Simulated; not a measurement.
# Li2Gd2Au4, PBE: a self-consistent calculation at fixed positions

Program: an electronic-structure code (development build), plane waves with its own PAW datasets. The cell is a known structure type with other elements put in, at an estimated volume. It was generated, and needn't be a real material.

## Input

Lengths are in Å, energies in eV and positions fractional. Keys for the starting density, mixing and convergence are left out.

```yaml
crystal:
  lattice:
    - [1.87579676, 3.24897941, 0.0]
    - [5.62739027, -3.24897941, 0.0]
    - [-1.87579676, 1.08299017, 6.20638303]
  atoms:
    - { symbol: Li, position: [0.0, 0.0, 0.0], spin: 0.0 }
    - { symbol: Li, position: [0.5, 0.5, 0.0], spin: 0.0 }
    - { symbol: Gd, position: [0.0, 0.5, 0.5], spin: 7.0 }
    - { symbol: Gd, position: [0.5, 0.0, 0.5], spin: -7.0 }
    - { symbol: Au, position: [0.0, 0.24472, 0.73416], spin: 0.0 }
    - { symbol: Au, position: [0.5, 0.74472, 0.73416], spin: 0.0 }
    - { symbol: Au, position: [0.0, 0.75528, 0.26584], spin: 0.0 }
    - { symbol: Au, position: [0.5, 0.25528, 0.26584], spin: 0.0 }
kpoints:
  mp_grid: { grid: [5, 3, 3], shift: [0.5, 0.5, 0.0] }
magnetization:
  spin_polarized: true
scf:
  occupations: { method: fermi_dirac }
hamiltonian:
  pseudopotentials: { kind: paw }
  xc: pbe
basis:
  ecutwfc: 420
```

## Result

- Free energy: -71671.3333 eV per cell, -8958.9167 eV per atom (its zero depends on the PAW datasets)
- Energy extrapolated to zero smearing: -71671.2541 eV per cell
- Valence electrons: 118
- k-points at the start of the run: 15
- Spin: collinear
- Total spin moment of the cell: about 0.0 μB

Electrons near each atom are the smooth valence density's integral over a sphere (radii in Å: Li 1.40, Gd 1.40, Au 1.40). The spheres may overlap, only waves up to 11 Å⁻¹ are summed, and the values aren't ionic charges. The spin moments are the program's own, from other spheres that don't overlap.

| Atom | Electrons | Spin moment, μB |
|---|---|---|
| Li 1 | 2.82 | 0.01 |
| Li 2 | 2.82 | -0.01 |
| Gd 3 | 16.33 | 6.86 |
| Gd 4 | 16.33 | -6.86 |
| Au 5 | 18.10 | -0.01 |
| Au 6 | 18.10 | 0.01 |
| Au 7 | 18.10 | -0.01 |
| Au 8 | 18.10 | 0.01 |

Long-wave Fourier components of the smooth valence density, as its integral over the cell times exp(-iG·r), in electrons:

| h k l | d, Å | Re | Im |
|---|---|---|---|
| 0 0 1 | 6.206 | -32.5 | 0.00 |
| 1 1 0 | 3.201 | -16.5 | 0.00 |
| 1 -1 0 | 3.201 | -16.5 | 0.00 |
| 0 2 -1 | 3.201 | -16.5 | 0.00 |
| 0 0 2 | 3.103 | -21.9 | 0.00 |
| 1 1 -1 | 3.067 | -22.6 | 0.00 |
| 1 -1 1 | 3.067 | -22.6 | 0.00 |
| 0 2 0 | 3.067 | -22.6 | 0.00 |
| 1 1 1 | 2.664 | 63.4 | 0.00 |
| 1 -1 -1 | 2.664 | 63.4 | 0.00 |
| 0 2 -2 | 2.664 | 63.3 | 0.00 |
| 1 1 -2 | 2.448 | -7.29 | 0.00 |
| 1 -1 2 | 2.448 | -7.29 | 0.00 |
| 0 2 1 | 2.448 | -7.29 | 0.00 |

This state isn't known to be the ground state.
